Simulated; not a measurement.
# F12Cs, r2SCAN: a self-consistent calculation at fixed positions

Program: an electronic-structure code (development build), plane waves with its own PAW datasets. The system is an isolated atom, molecule or cluster in a periodic box.

## Input

Lengths are in Å, energies in eV and positions fractional. Keys for the starting density, mixing and convergence are left out.

```yaml
crystal:
  lattice:
    - [13.54454, 0.0, 0.0]
    - [0.0, 13.059014, 0.0]
    - [0.0, 0.0, 13.492326]
  atoms:
    - { symbol: F, position: [0.383585328, 0.71153901, 0.539725525] }
    - { symbol: F, position: [0.622012494, 0.672179137, 0.612759731] }
    - { symbol: F, position: [0.43023149, 0.542606847, 0.720803054] }
    - { symbol: Cs, position: [0.493571066, 0.499425598, 0.497917031] }
    - { symbol: F, position: [0.683007491, 0.631246228, 0.408791234] }
    - { symbol: F, position: [0.440651257, 0.666605815, 0.329579746] }
    - { symbol: F, position: [0.551399332, 0.435602266, 0.279196946] }
    - { symbol: F, position: [0.326130728, 0.384148303, 0.615611931] }
    - { symbol: F, position: [0.395378052, 0.323579172, 0.374746281] }
    - { symbol: F, position: [0.278120633, 0.550630268, 0.426474246] }
    - { symbol: F, position: [0.529129561, 0.348280295, 0.67741601] }
    - { symbol: F, position: [0.600532396, 0.28846099, 0.437193998] }
    - { symbol: F, position: [0.721879367, 0.477310398, 0.569264278] }
kpoints:
  mp_grid: { grid: [1, 1, 1], shift: [0.0, 0.0, 0.0] }
magnetization:
  spin_polarized: true
scf:
  occupations: { method: gaussian, width: 0.0855 }
hamiltonian:
  pseudopotentials: { kind: paw }
  xc: r2scan
basis:
  ecutwfc: 500
```

## Result

- Free energy: -15365.0554 eV per cell, -1181.9273 eV per atom (its zero depends on the PAW datasets)
- Energy extrapolated to zero smearing: -15365.0273 eV per cell
- Valence electrons: 93
- k-points at the start of the run: 1
- Spin: collinear
- Total spin moment of the cell: about 11.0 μB

Electrons near each atom are the smooth valence density's integral over a sphere (radii in Å: F 0.96, Cs 1.40). The spheres may overlap, only waves up to 11 Å⁻¹ are summed, and the values aren't ionic charges. The spin moments are the program's own, from other spheres that don't overlap.

| Atom | Electrons | Spin moment, μB |
|---|---|---|
| F 1 | 6.30 | 0.91 |
| F 2 | 6.30 | 0.90 |
| F 3 | 6.30 | 0.91 |
| Cs 4 | 6.68 | 0.00 |
| F 5 | 6.29 | 0.94 |
| F 6 | 6.30 | 0.91 |
| F 7 | 6.31 | 0.89 |
| F 8 | 6.31 | 0.89 |
| F 9 | 6.30 | 0.91 |
| F 10 | 6.31 | 0.90 |
| F 11 | 6.30 | 0.90 |
| F 12 | 6.30 | 0.92 |
| F 13 | 6.30 | 0.92 |

Long-wave Fourier components of the smooth valence density, as its integral over the cell times exp(-iG·r), in electrons:

| h k l | d, Å | Re | Im |
|---|---|---|---|
| 1 0 0 | 13.544 | -63.9 | -2.17 |
| 0 0 1 | 13.492 | -63.7 | -0.65 |
| 0 1 0 | 13.059 | -61.5 | 0.99 |
| 1 0 1 | 9.559 | 40.3 | 1.27 |
| 1 0 -1 | 9.559 | 40.5 | -0.53 |
| 1 1 0 | 9.401 | 40.1 | 3.16 |
| 1 -1 0 | 9.401 | 40.7 | -0.26 |
| 0 1 1 | 9.384 | 41.0 | -3.95 |
| 0 1 -1 | 9.384 | 40.2 | -1.33 |
| 1 1 1 | 7.713 | -22.8 | -1.47 |
| 1 1 -1 | 7.713 | -24.1 | 1.59 |
| 1 -1 1 | 7.713 | -25.5 | 2.90 |
| 1 -1 -1 | 7.713 | -22.3 | -3.13 |
| 2 0 0 | 6.772 | 11.4 | 4.37 |

This state isn't known to be the ground state.
